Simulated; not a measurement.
# Bi2Mg2Ba, a composed functional: a self-consistent calculation at fixed positions

Program: an electronic-structure code (development build), plane waves with its own PAW datasets. The cell is a known structure type with other elements put in, at an estimated volume, with no exact symmetry. It was generated, and needn't be a real material.

## Input

Lengths are in Å, energies in eV and positions fractional. Keys for the starting density, mixing and convergence are left out.

```yaml
crystal:
  lattice:
    - [2.40488673, 4.20133176, -0.07479381]
    - [-2.4811099, 4.24533967, -0.02067876]
    - [-0.0915284, -0.09322987, 8.29856896]
  atoms:
    - { symbol: Bi, position: [0.329155, 0.387052, 0.264767] }
    - { symbol: Bi, position: [0.664506, 0.707867, 0.752405] }
    - { symbol: Mg, position: [0.381685, 0.292303, 0.636289] }
    - { symbol: Mg, position: [0.595906, 0.675661, 0.391522] }
    - { symbol: Ba, position: [0.965113, 0.051194, 0.010415] }
kpoints:
  mp_grid: { grid: [4, 4, 2], shift: [0.5, 0.5, 0.5] }
magnetization:
  spin_polarized: false
scf:
  occupations: { method: fermi_dirac }
  lower_state_search: "off"
hamiltonian:
  pseudopotentials: { kind: paw }
  xc:
    exchange: { pbe: { weight: 1.0, kappa: 1.019, mu: 0.1525 } }
    correlation: { pbe: { weight: 1.0, beta: 0.0881 } }
basis:
  ecutwfc: 420
```

## Result

- Free energy: -34242.0105 eV per cell, -6848.4021 eV per atom (its zero depends on the PAW datasets)
- Energy extrapolated to zero smearing: -34242.0094 eV per cell
- Valence electrons: 60
- k-points at the start of the run: 16
- Spin: not polarised

Electrons near each atom are the smooth valence density's integral over a sphere (radii in Å: Bi 1.40, Mg 1.40, Ba 1.40). The spheres may overlap, only waves up to 11 Å⁻¹ are summed, and the values aren't ionic charges.

| Atom | Electrons |
|---|---|
| Bi 1 | 13.03 |
| Bi 2 | 13.02 |
| Mg 3 | 8.84 |
| Mg 4 | 8.89 |
| Ba 5 | 7.37 |

Long-wave Fourier components of the smooth valence density, as the integral over the cell of the density times exp(-iG·r), in electrons:

| h k l | d, Å | Re | Im |
|---|---|---|---|
| 0 0 1 | 8.295 | -6.07 | 0.66 |
| 0 1 0 | 4.262 | -11.4 | 1.06 |
| 1 1 0 | 4.222 | -8.94 | 1.41 |
| 1 0 0 | 4.195 | -17.7 | 0.10 |
| 0 0 2 | 4.148 | -15.1 | 1.48 |
| 0 1 1 | 3.804 | 3.18 | 3.98 |
| 1 1 -1 | 3.798 | 1.34 | 7.09 |
| 1 0 -1 | 3.790 | 24.0 | 2.96 |
| 0 1 -1 | 3.779 | 15.3 | -6.51 |
| 1 1 1 | 3.728 | 14.4 | -7.13 |
| 1 0 1 | 3.698 | 3.48 | 1.02 |
| 1 0 -2 | 2.995 | 18.0 | 4.04 |
| 1 1 -2 | 2.993 | -0.98 | -5.98 |
| 0 1 2 | 2.985 | -1.58 | -4.24 |

This state isn't known to be the ground state.
